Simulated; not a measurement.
# MnK11F12, PBE +U: a self-consistent calculation at fixed positions

Program: an electronic-structure code (development build), plane waves with its own PAW datasets. The cell is a crystal's, with a point defect. It was generated, and needn't be a real material.

## Input

Lengths are in Å, energies in eV and positions fractional. Keys for the starting density, mixing and convergence are left out.

```yaml
crystal:
  lattice:
    - [0.0, 5.33884403, 5.33884403]
    - [5.33884403, 0.0, 5.33884403]
    - [8.00826605, 8.00826605, 0.0]
  atoms:
    - { symbol: Mn, position: [0.0, 0.0, 0.0], spin: 4.0 }
    - { symbol: K, position: [0.0, 0.0, 0.333333333] }
    - { symbol: K, position: [0.0, 0.0, 0.666666667] }
    - { symbol: K, position: [0.0, 0.5, 0.0] }
    - { symbol: K, position: [0.0, 0.5, 0.333333333] }
    - { symbol: K, position: [0.0, 0.5, 0.666666667] }
    - { symbol: K, position: [0.5, 0.0, 0.0] }
    - { symbol: K, position: [0.5, 0.0, 0.333333333] }
    - { symbol: K, position: [0.5, 0.0, 0.666666667] }
    - { symbol: K, position: [0.5, 0.5, 0.0] }
    - { symbol: K, position: [0.5, 0.5, 0.333333333] }
    - { symbol: K, position: [0.5, 0.5, 0.666666667] }
    - { symbol: F, position: [0.25, 0.25, 0.166666667] }
    - { symbol: F, position: [0.25, 0.25, 0.5] }
    - { symbol: F, position: [0.258835625, 0.258835625, 0.827442916] }
    - { symbol: F, position: [0.258835625, 0.741164375, 0.172557084] }
    - { symbol: F, position: [0.25, 0.75, 0.5] }
    - { symbol: F, position: [0.258835625, 0.741164375, 0.827442916] }
    - { symbol: F, position: [0.741164375, 0.258835625, 0.172557084] }
    - { symbol: F, position: [0.75, 0.25, 0.5] }
    - { symbol: F, position: [0.741164375, 0.258835625, 0.827442916] }
    - { symbol: F, position: [0.741164375, 0.741164375, 0.172557084] }
    - { symbol: F, position: [0.75, 0.75, 0.5] }
    - { symbol: F, position: [0.75, 0.75, 0.833333333] }
kpoints:
  mp_grid: { grid: [3, 3, 2], shift: [0.0, 0.0, 0.0] }
magnetization:
  spin_polarized: true
scf:
  occupations: { method: fermi_dirac, width: 0.051 }
hamiltonian:
  pseudopotentials: { kind: paw }
  xc: pbe
  hubbard:
    projectors: all-electron-ortho-atomic
    sites: [{ species: Mn, l: d, u_eff: 6.22 }]
basis:
  ecutwfc: 420
total_charge: 2
```

## Result

- Free energy: -30547.5921 eV per cell, -1272.8163 eV per atom (its zero depends on the PAW datasets)
- Energy extrapolated to zero smearing: -30547.5068 eV per cell
- Valence electrons: 196
- k-points at the start of the run: 8
- Spin: collinear
- Total spin moment of the cell: about 4.1 μB

Electrons near each atom are the smooth valence density's integral over a sphere (radii in Å: Mn 1.40, K 1.40, F 0.96). The spheres may overlap, only waves up to 11 Å⁻¹ are summed, and the values aren't ionic charges. The spin moments are the program's own, from other spheres that don't overlap.

| Atom | Electrons | Spin moment, μB |
|---|---|---|
| Mn 1 | 13.15 | 4.76 |
| K 2 | 7.86 | 0.00 |
| K 3 | 7.86 | 0.00 |
| K 4 | 7.86 | 0.00 |
| K 5 | 7.85 | 0.00 |
| K 6 | 7.85 | 0.00 |
| K 7 | 7.86 | 0.00 |
| K 8 | 7.85 | 0.00 |
| K 9 | 7.85 | 0.00 |
| K 10 | 7.86 | 0.00 |
| K 11 | 7.87 | 0.00 |
| K 12 | 7.87 | 0.00 |
| F 13 | 6.63 | -0.13 |
| F 14 | 6.63 | -0.15 |
| F 15 | 6.64 | -0.02 |
| F 16 | 6.64 | -0.02 |
| F 17 | 6.63 | -0.15 |
| F 18 | 6.64 | -0.02 |
| F 19 | 6.64 | -0.02 |
| F 20 | 6.63 | -0.15 |
| F 21 | 6.64 | -0.02 |
| F 22 | 6.64 | -0.02 |
| F 23 | 6.63 | -0.15 |
| F 24 | 6.63 | -0.13 |

Eigenvalues of the Hubbard occupation matrices (spin up; spin down):

- Mn 1 3d: 1.00 1.00 1.00 1.00 1.00; 0.01 0.01 0.01 0.02 0.02

Long-wave Fourier components of the smooth valence density, as its integral over the cell times exp(-iG·r), in electrons:

| h k l | d, Å | Re | Im |
|---|---|---|---|
| 0 0 1 | 9.247 | 4.35 | 0.00 |
| 1 1 1 | 6.539 | 3.79 | 0.00 |
| 0 1 1 | 6.165 | 4.67 | 0.00 |
| 1 0 1 | 6.165 | 4.67 | 0.00 |
| 0 1 0 | 6.165 | 3.23 | 0.00 |
| 1 0 0 | 6.165 | 3.23 | 0.00 |
| 1 1 2 | 5.339 | 3.31 | 0.00 |
| 1 1 0 | 5.339 | 5.50 | 0.00 |
| 0 0 2 | 4.624 | 2.85 | 0.00 |
| 0 1 2 | 4.486 | 5.99 | 0.00 |
| 1 0 2 | 4.486 | 5.99 | 0.00 |
| 0 1 -1 | 4.486 | 4.10 | 0.00 |
| 1 0 -1 | 4.486 | 4.10 | 0.00 |
| 1 1 3 | 3.775 | 5.36 | 0.00 |

This state isn't known to be the ground state.
